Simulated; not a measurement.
# Cu2Li2As4, PBE: a self-consistent calculation at fixed positions

Program: an electronic-structure code (development build), plane waves with its own PAW datasets. The cell is a known structure type with other elements put in, then strained and with its atoms displaced. It was generated, and needn't be a real material.

## Input

Lengths are in Å, energies in eV and positions fractional. Keys for the starting density, mixing and convergence are left out.

```yaml
crystal:
  lattice:
    - [3.691835, -0.057909, 0.02203]
    - [-0.057909, 3.641239, 0.006506]
    - [0.055867, 0.016499, 9.346014]
  atoms:
    - { symbol: Cu, position: [0.748138, 0.264859, 0.49564] }
    - { symbol: Cu, position: [0.258543, 0.750545, 0.504039] }
    - { symbol: Li, position: [0.270468, 0.232363, 0.236226] }
    - { symbol: Li, position: [0.74587, 0.743748, 0.766152] }
    - { symbol: As, position: [0.756071, 0.247225, 0.997123] }
    - { symbol: As, position: [0.253756, 0.743762, 0.992134] }
    - { symbol: As, position: [0.749157, 0.775038, 0.329606] }
    - { symbol: As, position: [0.234633, 0.251174, 0.663459] }
kpoints:
  mp_grid: { grid: [5, 5, 2], shift: [0.5, 0.0, 0.5] }
magnetization:
  spin_polarized: false
scf:
  occupations: { method: fermi_dirac }
  lower_state_search: "off"
hamiltonian:
  pseudopotentials: { kind: paw }
  xc: pbe
basis:
  ecutwfc: 420
```

## Result

- Free energy: -33085.1915 eV per cell, -4135.6489 eV per atom (its zero depends on the PAW datasets)
- Energy extrapolated to zero smearing: -33085.1236 eV per cell
- Valence electrons: 104
- k-points at the start of the run: 25
- Spin: not polarised

Electrons near each atom are the smooth valence density's integral over a sphere (radii in Å: Cu 1.40, Li 1.40, As 1.40). The spheres may overlap, only waves up to 11 Å⁻¹ are summed, and the values aren't ionic charges.

| Atom | Electrons |
|---|---|
| Cu 1 | 18.97 |
| Cu 2 | 18.98 |
| Li 3 | 2.77 |
| Li 4 | 2.78 |
| As 5 | 14.07 |
| As 6 | 14.07 |
| As 7 | 14.17 |
| As 8 | 14.20 |

Long-wave Fourier components of the smooth valence density, as its integral over the cell times exp(-iG·r), in electrons:

| h k l | d, Å | Re | Im |
|---|---|---|---|
| 0 0 1 | 9.345 | -22.0 | 0.61 |
| 0 0 2 | 4.673 | 41.3 | 1.27 |
| 1 0 0 | 3.690 | -0.16 | 0.09 |
| 0 1 0 | 3.640 | 0.18 | -0.06 |
| 1 0 1 | 3.446 | 16.8 | 1.55 |
| 1 0 -1 | 3.418 | -15.5 | -0.72 |
| 0 1 1 | 3.396 | 14.0 | -1.42 |
| 0 1 -1 | 3.387 | -13.2 | 2.26 |
| 0 0 3 | 3.115 | 10.4 | 3.36 |
| 1 0 2 | 2.913 | -19.4 | -1.55 |
| 1 0 -2 | 2.879 | 17.4 | 0.13 |
| 0 1 2 | 2.877 | -18.9 | 0.55 |
| 0 1 -2 | 2.866 | 14.0 | -1.84 |
| 1 -1 0 | 2.633 | -23.9 | 2.34 |

This state isn't known to be the ground state.
